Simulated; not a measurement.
# HSiGaYb, PBE: a self-consistent calculation at fixed positions

Program: an electronic-structure code (development build), plane waves with its own PAW datasets. The cell is a known structure type with other elements put in, then strained and with its atoms displaced. It was generated, and needn't be a real material.

## Input

Lengths are in Å, energies in eV and positions fractional. Keys for the starting density, mixing and convergence are left out.

```yaml
crystal:
  lattice:
    - [4.040543, 0.06589, -0.01187]
    - [-1.963209, 3.599817, 0.046471]
    - [-0.013819, 0.054492, 4.809169]
  atoms:
    - { symbol: H, position: [0.693902, 0.336941, 0.910244] }
    - { symbol: Si, position: [0.355995, 0.716389, 0.435349] }
    - { symbol: Ga, position: [0.636103, 0.291999, 0.565554] }
    - { symbol: Yb, position: [0.992954, 0.998151, 0.99125] }
kpoints:
  mp_grid: { grid: [5, 5, 4], shift: [0.5, 0.5, 0.0] }
magnetization:
  spin_polarized: false
scf:
  occupations: { method: fermi_dirac }
  lower_state_search: "off"
hamiltonian:
  pseudopotentials: { kind: paw }
  xc: pbe
basis:
  ecutwfc: 420
```

## Result

- Free energy: -18230.7250 eV per cell, -4557.6812 eV per atom (its zero depends on the PAW datasets)
- Energy extrapolated to zero smearing: -18230.6939 eV per cell
- Valence electrons: 42
- k-points at the start of the run: 51
- Spin: not polarised

Electrons near each atom are the smooth valence density's integral over a sphere (radii in Å: H 0.66, Si 1.40, Ga 1.40, Yb 1.40). The spheres may overlap, only waves up to 11 Å⁻¹ are summed, and the values aren't ionic charges.

| Atom | Electrons |
|---|---|
| H 1 | 0.69 |
| Si 2 | 3.42 |
| Ga 3 | 12.38 |
| Yb 4 | 21.99 |

Long-wave Fourier components of the smooth valence density, as its integral over the cell times exp(-iG·r), in electrons:

| h k l | d, Å | Re | Im |
|---|---|---|---|
| 0 0 1 | 4.808 | 8.44 | 4.98 |
| 0 1 0 | 3.631 | 14.8 | -8.36 |
| 1 0 0 | 3.579 | 10.2 | 7.70 |
| 1 -1 0 | 3.482 | 10.8 | -6.91 |
| 0 1 1 | 2.929 | 22.4 | 6.58 |
| 1 0 1 | 2.878 | 18.3 | -5.53 |
| 0 1 -1 | 2.866 | 13.8 | 6.83 |
| 1 0 -1 | 2.863 | 24.9 | -2.88 |
| 1 -1 -1 | 2.843 | 17.1 | 7.21 |
| 1 -1 1 | 2.799 | 23.7 | 5.06 |
| 0 0 2 | 2.404 | 20.0 | -3.47 |
| 1 1 0 | 2.106 | 19.6 | 3.69 |
| 1 -2 0 | 2.047 | 19.3 | -2.05 |
| 0 1 2 | 2.026 | 6.20 | -2.20 |

This state isn't known to be the ground state.
